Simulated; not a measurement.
# Na4Cu4O4, r2SCAN: a self-consistent calculation at fixed positions

Program: an electronic-structure code (development build), plane waves with its own PAW datasets. The cell is a known structure type with other elements put in, at an estimated volume. It was generated, and needn't be a real material.

## Input

Lengths are in Å, energies in eV and positions fractional. Keys for the starting density, mixing and convergence are left out.

```yaml
crystal:
  lattice:
    - [0.0, 0.0, 4.889921]
    - [4.173449, -4.173449, 2.444961]
    - [4.173449, 4.173449, -2.444961]
  atoms:
    - { symbol: Na, position: [0.25, 0.184, 0.184] }
    - { symbol: Na, position: [0.566, 0.184, 0.816] }
    - { symbol: Na, position: [0.25, 0.816, 0.816] }
    - { symbol: Na, position: [0.934, 0.816, 0.184] }
    - { symbol: Cu, position: [0.897, 0.203, 0.497] }
    - { symbol: Cu, position: [0.9, 0.497, 0.797] }
    - { symbol: Cu, position: [0.603, 0.797, 0.503] }
    - { symbol: Cu, position: [0.6, 0.503, 0.203] }
    - { symbol: O, position: [0.75, 0.18, 0.18] }
    - { symbol: O, position: [0.07, 0.18, 0.82] }
    - { symbol: O, position: [0.75, 0.82, 0.82] }
    - { symbol: O, position: [0.43, 0.82, 0.18] }
kpoints:
  mp_grid: { grid: [4, 3, 3], shift: [0.0, 0.0, 0.0] }
magnetization:
  spin_polarized: false
scf:
  occupations: { method: fermi_dirac, width: 0.1059 }
  lower_state_search: "off"
hamiltonian:
  pseudopotentials: { kind: paw }
  xc: r2scan
basis:
  ecutwfc: 500
```

## Result

- Free energy: -34755.2983 eV per cell, -2896.2749 eV per atom (its zero depends on the PAW datasets)
- Energy extrapolated to zero smearing: -34755.2979 eV per cell
- Valence electrons: 136
- k-points at the start of the run: 19
- Spin: not polarised

Electrons near each atom are the smooth valence density's integral over a sphere (radii in Å: Na 1.40, Cu 1.40, O 0.95). The spheres may overlap, only waves up to 11 Å⁻¹ are summed, and the values aren't ionic charges.

| Atom | Electrons |
|---|---|
| Na 1 | 8.55 |
| Na 2 | 8.55 |
| Na 3 | 8.55 |
| Na 4 | 8.55 |
| Cu 5 | 18.96 |
| Cu 6 | 18.96 |
| Cu 7 | 18.96 |
| Cu 8 | 18.96 |
| O 9 | 5.68 |
| O 10 | 5.68 |
| O 11 | 5.68 |
| O 12 | 5.68 |

Long-wave Fourier components of the smooth valence density, as the integral over the cell of the density times exp(-iG·r), in electrons:

| h k l | d, Å | Re | Im |
|---|---|---|---|
| 0 0 1 | 5.902 | -1.97 | 0.00 |
| 0 1 0 | 5.902 | -1.97 | 0.00 |
| 1 0 0 | 4.219 | 0.00 | 36.3 |
| 1 0 -1 | 4.219 | 0.00 | -36.3 |
| 1 1 0 | 4.219 | 0.00 | -36.3 |
| 1 1 -1 | 4.219 | 0.00 | 36.3 |
| 0 1 1 | 4.173 | -10.2 | 0.00 |
| 0 1 -1 | 4.173 | -10.2 | 0.00 |
| 1 0 1 | 2.967 | 0.00 | 4.59 |
| 1 0 -2 | 2.967 | 0.00 | -5.72 |
| 1 1 1 | 2.967 | 0.00 | -5.72 |
| 1 1 -2 | 2.967 | 0.00 | 4.59 |
| 1 2 0 | 2.967 | 0.00 | -4.59 |
| 1 2 -1 | 2.967 | 0.00 | 5.72 |

This state isn't known to be the ground state.
